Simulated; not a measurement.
# Ce3Tl, a composed functional: a self-consistent calculation at fixed positions

Program: an electronic-structure code (development build), plane waves with its own PAW datasets. The cell matches entry 1524611 of the Crystallography Open Database, at 1.028 times its volume per atom.

## Input

Lengths are in Å, energies in eV and positions fractional. Keys for the starting density, mixing and convergence are left out.

```yaml
crystal:
  lattice:
    - [5.057232, 0.0, 0.0]
    - [0.0, 5.057232, 0.0]
    - [0.0, 0.0, 5.057232]
  atoms:
    - { symbol: Ce, position: [0.0, 0.5, 0.5] }
    - { symbol: Ce, position: [0.5, 0.0, 0.5] }
    - { symbol: Ce, position: [0.5, 0.5, 0.0] }
    - { symbol: Tl, position: [0.0, 0.0, 0.0] }
kpoints:
  mp_grid: { grid: [2, 2, 2], shift: [0, 0, 0] }
magnetization:
  spin_polarized: false
scf:
  occupations: { method: fermi_dirac }
hamiltonian:
  pseudopotentials: { kind: paw }
  xc:
    exchange: pbe
    correlation: pbe
    exx: { coeff: 0.206, omega: 0.128 }
basis:
  ecutwfc: 420
```

## Result

The hybrid ran on the mesh above. Its free energy and density were then corrected to a 4×4×4 mesh, by adding the change that a PBE run showed between the two meshes.

- Free energy: -31180.1839 eV per cell, -7795.0460 eV per atom (its zero depends on the PAW datasets)
- Valence electrons: 49
- k-points at the start of the run: 4
- Spin: not polarised

Electrons near each atom are the smooth valence density's integral over a sphere (radii in Å: Ce 1.40, Tl 1.40). The spheres may overlap, only waves up to 11 Å⁻¹ are summed, and the values aren't ionic charges.

| Atom | Electrons |
|---|---|
| Ce 1 | 9.28 |
| Ce 2 | 9.28 |
| Ce 3 | 9.28 |
| Tl 4 | 11.33 |

Long-wave Fourier components of the smooth valence density, as its integral over the cell times exp(-iG·r), in electrons:

| h k l | d, Å | Re | Im |
|---|---|---|---|
| 0 0 1 | 5.057 | 1.96 | 0.00 |
| 0 1 0 | 5.057 | 1.96 | 0.00 |
| 1 0 0 | 5.057 | 1.96 | 0.00 |
| 0 1 1 | 3.576 | 2.50 | 0.00 |
| 0 1 -1 | 3.576 | 2.50 | 0.00 |
| 1 0 1 | 3.576 | 2.50 | 0.00 |
| 1 0 -1 | 3.576 | 2.50 | 0.00 |
| 1 1 0 | 3.576 | 2.50 | 0.00 |
| 1 -1 0 | 3.576 | 2.50 | 0.00 |
| 1 1 1 | 2.920 | 19.4 | 0.00 |
| 1 1 -1 | 2.920 | 19.4 | 0.00 |
| 1 -1 1 | 2.920 | 19.4 | 0.00 |
| 1 -1 -1 | 2.920 | 19.4 | 0.00 |
| 0 0 2 | 2.529 | 15.0 | 0.00 |

A later search on this cell and these settings reached a lower state, so the state above isn't the ground state.
